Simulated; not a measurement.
# Fe2Sb4, PBEsol +U with spin-orbit coupling: a self-consistent calculation at fixed positions

Program: an electronic-structure code (development build), plane waves with its own PAW datasets. The cell matches entry 9012543 of the Crystallography Open Database, at 1.041 times its volume per atom.

## Input

Lengths are in Å, energies in eV and positions fractional. Keys for the starting density, mixing and convergence are left out.

```yaml
crystal:
  lattice:
    - [5.911879, 0.0, 0.0]
    - [0.0, 6.626234, 0.0]
    - [0.0, 0.0, 3.240648]
  atoms:
    - { symbol: Fe, position: [0.0, 0.0, 0.0], spin: 4, spin_axis: [0.0, 0.0, 1.0] }
    - { symbol: Fe, position: [0.5, 0.5, 0.5], spin: -4, spin_axis: [0.0, 0.0, 1.0] }
    - { symbol: Sb, position: [0.1885, 0.3561, 0.0] }
    - { symbol: Sb, position: [0.8115, 0.6439, 0.0] }
    - { symbol: Sb, position: [0.6885, 0.1439, 0.5] }
    - { symbol: Sb, position: [0.3115, 0.8561, 0.5] }
kpoints:
  mp_grid: { grid: [3, 3, 6], shift: [0.5, 0.5, 0.5] }
magnetization:
  noncollinear: true
  spin_orbit: true
scf:
  occupations: { method: methfessel_paxton, width: 0.0205 }
hamiltonian:
  pseudopotentials: { kind: paw_fr }
  xc: pbesol
  hubbard:
    projectors: all-electron-ortho-atomic
    sites: [{ species: Fe, l: d, u: 2.39, j: 0.62 }]
basis:
  ecutwfc: 420
```

## Result

- Free energy: -34537.3618 eV per cell, -5756.2270 eV per atom (its zero depends on the PAW datasets)
- Energy extrapolated to zero smearing: -34537.3618 eV per cell
- Valence electrons: 92
- k-points at the start of the run: 12
- Spin: spinor wavefunctions
- Total spin moment of the cell: about (0.0, 0.0, 0.0) μB

Electrons near each atom are the smooth valence density's integral over a sphere (radii in Å: Fe 1.40, Sb 1.40). The spheres may overlap, only waves up to 11 Å⁻¹ are summed, and the values aren't ionic charges. The spin moments are the program's own, under a smooth weight round each atom that overlaps its neighbours', so an atom can show some of a neighbour's spin and they needn't add up to the total.

| Atom | Electrons | Spin moment (x, y, z), μB |
|---|---|---|
| Fe 1 | 15.77 | 0.00, 0.00, 1.86 |
| Fe 2 | 15.77 | 0.00, 0.00, -1.86 |
| Sb 3 | 13.17 | 0.00, 0.00, 0.02 |
| Sb 4 | 13.17 | 0.00, 0.00, 0.02 |
| Sb 5 | 13.17 | 0.00, 0.00, -0.02 |
| Sb 6 | 13.17 | 0.00, 0.00, -0.02 |

Eigenvalues of the Hubbard occupation matrices (spin and orbital together):

- Fe 1 3d: 0.19 0.38 0.43 0.65 0.79 0.82 0.82 0.94 0.97 0.97
- Fe 2 3d: 0.19 0.38 0.43 0.65 0.79 0.82 0.82 0.94 0.97 0.97

Long-wave Fourier components of the smooth valence density, as its integral over the cell times exp(-iG·r), in electrons:

| h k l | d, Å | Re | Im |
|---|---|---|---|
| 1 1 0 | 4.411 | 16.5 | 0.00 |
| 1 -1 0 | 4.411 | 16.5 | 0.00 |
| 0 2 0 | 3.313 | 15.2 | 0.00 |
| 2 0 0 | 2.956 | -2.42 | 0.00 |
| 0 1 1 | 2.911 | 1.18 | 0.00 |
| 0 1 -1 | 2.911 | 1.18 | 0.00 |
| 1 2 0 | 2.890 | 30.8 | 0.00 |
| 1 -2 0 | 2.890 | -30.8 | 0.00 |
| 1 0 1 | 2.842 | 35.0 | 0.00 |
| 1 0 -1 | 2.842 | 35.0 | 0.00 |
| 2 1 0 | 2.700 | -17.7 | 0.00 |
| 2 -1 0 | 2.700 | 17.7 | 0.00 |
| 1 1 1 | 2.612 | -22.8 | 0.00 |
| 1 1 -1 | 2.612 | -22.8 | 0.00 |

This state isn't known to be the ground state.
